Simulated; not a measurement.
# Cu4Al4O8, PBE +U: a self-consistent calculation at fixed positions

Program: an electronic-structure code (development build), plane waves with its own PAW datasets. The cell matches entry 1531583 of the Crystallography Open Database, at 1.031 times its volume per atom.

## Input

Lengths are in Å, energies in eV and positions fractional. Keys for the starting density, mixing and convergence are left out.

```yaml
crystal:
  lattice:
    - [1.42386535, 2.46621156, 0.0]
    - [4.27159605, -2.46621156, 0.0]
    - [0.0, 0.0, 11.38758916]
  atoms:
    - { symbol: Cu, position: [0.0, 0.3333, 0.25] }
    - { symbol: Cu, position: [0.5, 0.8333, 0.25] }
    - { symbol: Cu, position: [0.49995, 0.16665, 0.75] }
    - { symbol: Cu, position: [0.99995, 0.66665, 0.75] }
    - { symbol: Al, position: [0.0, 0.0, 0.0] }
    - { symbol: Al, position: [0.5, 0.5, 0.0] }
    - { symbol: Al, position: [0.0, 0.0, 0.5] }
    - { symbol: Al, position: [0.5, 0.5, 0.5] }
    - { symbol: O, position: [0.0, 0.3333, 0.0843] }
    - { symbol: O, position: [0.5, 0.8333, 0.0843] }
    - { symbol: O, position: [0.49995, 0.16665, 0.5843] }
    - { symbol: O, position: [0.99995, 0.66665, 0.5843] }
    - { symbol: O, position: [0.0, 0.3333, 0.4157] }
    - { symbol: O, position: [0.5, 0.8333, 0.4157] }
    - { symbol: O, position: [5.0e-05, 0.66665, 0.9157] }
    - { symbol: O, position: [0.50005, 0.16665, 0.9157] }
kpoints:
  mp_grid: { grid: [6, 4, 2], shift: [0.0, 0.0, 0.0] }
magnetization:
  spin_polarized: true
scf:
  occupations: { method: fermi_dirac }
hamiltonian:
  pseudopotentials: { kind: paw }
  xc: pbe
  hubbard:
    projectors: atomic
    sites: [{ species: Cu, l: d, u: 3.07, j: 0.53 }]
basis:
  ecutwfc: 420
```

## Result

- Free energy: -33202.0338 eV per cell, -2075.1271 eV per atom (its zero depends on the PAW datasets)
- Energy extrapolated to zero smearing: -33202.0337 eV per cell
- Valence electrons: 136
- k-points at the start of the run: 28
- Spin: collinear, with every site's spin moment under 0.01 μB

Electrons near each atom are the smooth valence density's integral over a sphere (radii in Å: Cu 1.40, Al 1.40, O 0.95). The spheres may overlap, only waves up to 11 Å⁻¹ are summed, and the values aren't ionic charges.

| Atom | Electrons |
|---|---|
| Cu 1 | 18.81 |
| Cu 2 | 18.81 |
| Cu 3 | 18.81 |
| Cu 4 | 18.81 |
| Al 5 | 3.96 |
| Al 6 | 3.96 |
| Al 7 | 3.96 |
| Al 8 | 3.96 |
| O 9 | 5.86 |
| O 10 | 5.86 |
| O 11 | 5.86 |
| O 12 | 5.86 |
| O 13 | 5.86 |
| O 14 | 5.86 |
| O 15 | 5.86 |
| O 16 | 5.86 |

Long-wave Fourier components of the smooth valence density, as its integral over the cell times exp(-iG·r), in electrons:

| h k l | d, Å | Re | Im |
|---|---|---|---|
| 0 0 2 | 5.694 | -40.6 | 0.00 |
| 0 0 4 | 2.847 | 40.5 | 0.00 |
| 1 -1 0 | 2.466 | -41.3 | 0.00 |
| 0 2 0 | 2.466 | -41.3 | -0.01 |
| 1 1 0 | 2.466 | -41.3 | -0.01 |
| 1 -1 1 | 2.410 | 58.2 | 0.00 |
| 1 -1 -1 | 2.410 | -58.2 | 0.00 |
| 0 2 1 | 2.410 | 58.2 | 0.02 |
| 0 2 -1 | 2.410 | -58.2 | -0.02 |
| 1 1 1 | 2.410 | -58.2 | -0.01 |
| 1 1 -1 | 2.410 | 58.2 | 0.02 |
| 1 -1 2 | 2.263 | 18.0 | 0.00 |
| 1 -1 -2 | 2.263 | 18.0 | 0.00 |
| 0 2 2 | 2.263 | 18.0 | 0.01 |

This state isn't known to be the ground state.
